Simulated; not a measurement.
# Se4Tl2Fe2, HSE06: a self-consistent calculation at fixed positions

Program: an electronic-structure code (development build), plane waves with its own PAW datasets. The cell matches entry 1524708 of the Crystallography Open Database, at 1.032 times its volume per atom.

## Input

Lengths are in Å, energies in eV and positions fractional. Keys for the starting density, mixing and convergence are left out.

```yaml
crystal:
  lattice:
    - [0.0, 5.548392, 0.0]
    - [6.050173, -2.774196, 0.0]
    - [3.391937, 0.0, -6.335233]
  atoms:
    - { symbol: Se, position: [0.5357, 0.0714, 0.7101] }
    - { symbol: Se, position: [0.4643, 0.9286, 0.2899] }
    - { symbol: Tl, position: [0.1752, 0.3504, 0.3686] }
    - { symbol: Tl, position: [0.8248, 0.6496, 0.6314] }
    - { symbol: Fe, position: [0.2493, 0.0, 0.0] }
    - { symbol: Fe, position: [0.7507, 0.0, 0.0] }
    - { symbol: Se, position: [0.1783, 0.3566, 0.9093] }
    - { symbol: Se, position: [0.8217, 0.6434, 0.0907] }
kpoints:
  mp_grid: { grid: [2, 2, 2], shift: [0, 0, 0] }
magnetization:
  spin_polarized: false
scf:
  occupations: { method: fermi_dirac }
hamiltonian:
  pseudopotentials: { kind: paw }
  xc: hse06
basis:
  ecutwfc: 420
```

## Result

The hybrid ran on the mesh above. Its free energy and density were then corrected to a 4×4×3 mesh, by adding the change that a PBE run showed between the two meshes.

- Free energy: -53733.9155 eV per cell, -6716.7394 eV per atom (its zero depends on the PAW datasets)
- Valence electrons: 122
- k-points at the start of the run: 6
- Spin: not polarised

Electrons near each atom are the smooth valence density's integral over a sphere (radii in Å: Se 1.40, Tl 1.40, Fe 1.40). The spheres may overlap, only waves up to 11 Å⁻¹ are summed, and the values aren't ionic charges.

| Atom | Electrons |
|---|---|
| Se 1 | 14.99 |
| Se 2 | 14.99 |
| Tl 3 | 11.11 |
| Tl 4 | 11.11 |
| Fe 5 | 15.72 |
| Fe 6 | 15.72 |
| Se 7 | 15.00 |
| Se 8 | 15.00 |

Long-wave Fourier components of the smooth valence density, as its integral over the cell times exp(-iG·r), in electrons:

| h k l | d, Å | Re | Im |
|---|---|---|---|
| 0 0 1 | 6.335 | 31.7 | 0.00 |
| 0 1 1 | 5.579 | 27.3 | 0.00 |
| 0 1 0 | 5.334 | 24.0 | 0.00 |
| 1 0 0 | 4.922 | -5.58 | 0.00 |
| 1 -1 0 | 4.922 | -5.58 | 0.00 |
| 1 0 1 | 4.376 | 5.30 | 0.00 |
| 1 -1 -1 | 4.376 | 5.30 | 0.00 |
| 0 1 2 | 3.559 | 25.4 | 0.00 |
| 1 0 -1 | 3.532 | 13.8 | 0.00 |
| 1 -1 1 | 3.532 | 13.8 | 0.00 |
| 0 1 -1 | 3.371 | 2.58 | 0.00 |
| 1 1 1 | 3.252 | -19.0 | 0.00 |
| 1 -2 -1 | 3.252 | -19.0 | 0.00 |
| 0 0 2 | 3.168 | 11.8 | 0.00 |

This state isn't known to be the ground state.
